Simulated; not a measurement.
# Zr8Ru2, r2SCAN: a self-consistent calculation at fixed positions

Program: an electronic-structure code (development build), plane waves with its own PAW datasets. The cell is a known structure type with other elements put in, at an estimated volume. It was generated, and needn't be a real material.

## Input

Lengths are in Å, energies in eV and positions fractional. Keys for the starting density, mixing and convergence are left out.

```yaml
crystal:
  lattice:
    - [-3.876043, 3.876043, 3.562668]
    - [3.876043, -3.876043, 3.562668]
    - [3.876043, 3.876043, -3.562668]
  atoms:
    - { symbol: Zr, position: [0.2351, 0.9308, 0.3043] }
    - { symbol: Zr, position: [0.6808, 0.8765, 0.1957] }
    - { symbol: Zr, position: [0.6265, 0.9308, 0.6957] }
    - { symbol: Zr, position: [0.6808, 0.4851, 0.8043] }
    - { symbol: Zr, position: [0.5149, 0.3192, 0.1957] }
    - { symbol: Zr, position: [0.0692, 0.7649, 0.6957] }
    - { symbol: Zr, position: [0.1235, 0.3192, 0.8043] }
    - { symbol: Zr, position: [0.0692, 0.3735, 0.3043] }
    - { symbol: Ru, position: [0.0, 0.0, 0.0] }
    - { symbol: Ru, position: [0.75, 0.25, 0.5] }
kpoints:
  mp_grid: { grid: [4, 4, 4], shift: [0.0, 0.0, 0.0] }
magnetization:
  spin_polarized: false
scf:
  occupations: { method: cold, width: 0.0642 }
  lower_state_search: "off"
hamiltonian:
  pseudopotentials: { kind: paw }
  xc: r2scan
basis:
  ecutwfc: 500
```

## Result

- Free energy: -45339.9415 eV per cell, -4533.9941 eV per atom (its zero depends on the PAW datasets)
- Energy extrapolated to zero smearing: -45339.9419 eV per cell
- Valence electrons: 128
- k-points at the start of the run: 13
- Spin: not polarised

Electrons near each atom are the smooth valence density's integral over a sphere (radii in Å: Zr 1.40, Ru 1.40). The spheres may overlap, only waves up to 11 Å⁻¹ are summed, and the values aren't ionic charges.

| Atom | Electrons |
|---|---|
| Zr 1 | 10.23 |
| Zr 2 | 10.23 |
| Zr 3 | 10.23 |
| Zr 4 | 10.23 |
| Zr 5 | 10.23 |
| Zr 6 | 10.23 |
| Zr 7 | 10.23 |
| Zr 8 | 10.23 |
| Ru 9 | 16.10 |
| Ru 10 | 16.10 |

Long-wave Fourier components of the smooth valence density, as its integral over the cell times exp(-iG·r), in electrons:

| h k l | d, Å | Re | Im |
|---|---|---|---|
| 0 1 0 | 5.246 | 14.2 | -14.2 |
| 0 1 -1 | 5.246 | 14.2 | 14.2 |
| 1 0 0 | 5.246 | 14.2 | 14.2 |
| 1 0 -1 | 5.246 | 14.2 | -14.2 |
| 1 -1 1 | 3.876 | 30.3 | 0.00 |
| 1 -1 -1 | 3.876 | 30.3 | 0.00 |
| 0 1 1 | 3.117 | -0.10 | -0.10 |
| 0 1 -2 | 3.117 | -0.10 | 0.10 |
| 1 0 1 | 3.117 | -0.10 | 0.10 |
| 1 0 -2 | 3.117 | -0.10 | -0.10 |
| 1 -2 0 | 3.117 | -0.10 | 0.10 |
| 1 -2 1 | 3.117 | -0.10 | -0.10 |
| 2 -1 0 | 3.117 | -0.10 | 0.10 |
| 2 -1 -1 | 3.117 | -0.10 | -0.10 |

This state isn't known to be the ground state.
